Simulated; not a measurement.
# GaMn3O, r2SCAN: a self-consistent calculation at fixed positions

Program: an electronic-structure code (development build), plane waves with its own PAW datasets. The cell is a known structure type with other elements put in, then strained and with its atoms displaced. It was generated, and needn't be a real material.

## Input

Lengths are in Å, energies in eV and positions fractional. Keys for the starting density, mixing and convergence are left out.

```yaml
crystal:
  lattice:
    - [3.94584, -0.032971, -0.013613]
    - [-0.032971, 3.924769, -0.045608]
    - [-0.013613, -0.045608, 3.937389]
  atoms:
    - { symbol: Ga, position: [0.002776, 0.003967, 0.012201] }
    - { symbol: Mn, position: [0.001165, 0.49899, 0.485988] }
    - { symbol: Mn, position: [0.494721, 0.004446, 0.502938] }
    - { symbol: Mn, position: [0.492265, 0.502839, 0.006408] }
    - { symbol: O, position: [0.507403, 0.496739, 0.48522] }
kpoints:
  mp_grid: { grid: [5, 5, 5], shift: [0.0, 0.5, 0.5] }
magnetization:
  spin_polarized: false
scf:
  occupations: { method: methfessel_paxton, width: 0.0167 }
  lower_state_search: "off"
hamiltonian:
  pseudopotentials: { kind: paw }
  xc: r2scan
basis:
  ecutwfc: 500
```

## Result

- Free energy: -16067.3423 eV per cell, -3213.4685 eV per atom (its zero depends on the PAW datasets)
- Energy extrapolated to zero smearing: -16067.3423 eV per cell
- Valence electrons: 64
- k-points at the start of the run: 63
- Spin: not polarised

Electrons near each atom are the smooth valence density's integral over a sphere (radii in Å: Ga 1.40, Mn 1.40, O 0.95). The spheres may overlap, only waves up to 11 Å⁻¹ are summed, and the values aren't ionic charges.

| Atom | Electrons |
|---|---|
| Ga 1 | 12.10 |
| Mn 2 | 14.81 |
| Mn 3 | 14.82 |
| Mn 4 | 14.84 |
| O 5 | 5.88 |

Long-wave Fourier components of the smooth valence density, as its integral over the cell times exp(-iG·r), in electrons:

| h k l | d, Å | Re | Im |
|---|---|---|---|
| 1 0 0 | 3.945 | -6.43 | -1.03 |
| 0 0 1 | 3.937 | -6.42 | -2.59 |
| 0 1 0 | 3.924 | -6.44 | -0.56 |
| 0 1 -1 | 2.812 | 2.76 | -0.81 |
| 1 -1 0 | 2.806 | 2.80 | -0.03 |
| 1 0 -1 | 2.797 | 2.82 | 0.52 |
| 1 0 1 | 2.777 | 2.79 | -1.37 |
| 1 1 0 | 2.759 | 2.77 | -0.21 |
| 0 1 1 | 2.747 | 2.69 | 1.58 |
| 1 -1 1 | 2.297 | 29.7 | 0.60 |
| 1 1 -1 | 2.282 | 29.5 | 0.74 |
| 1 -1 -1 | 2.272 | 29.4 | 1.94 |
| 1 1 1 | 2.237 | 29.0 | -0.59 |
| 2 0 0 | 1.973 | 31.9 | 0.57 |

This state isn't known to be the ground state.
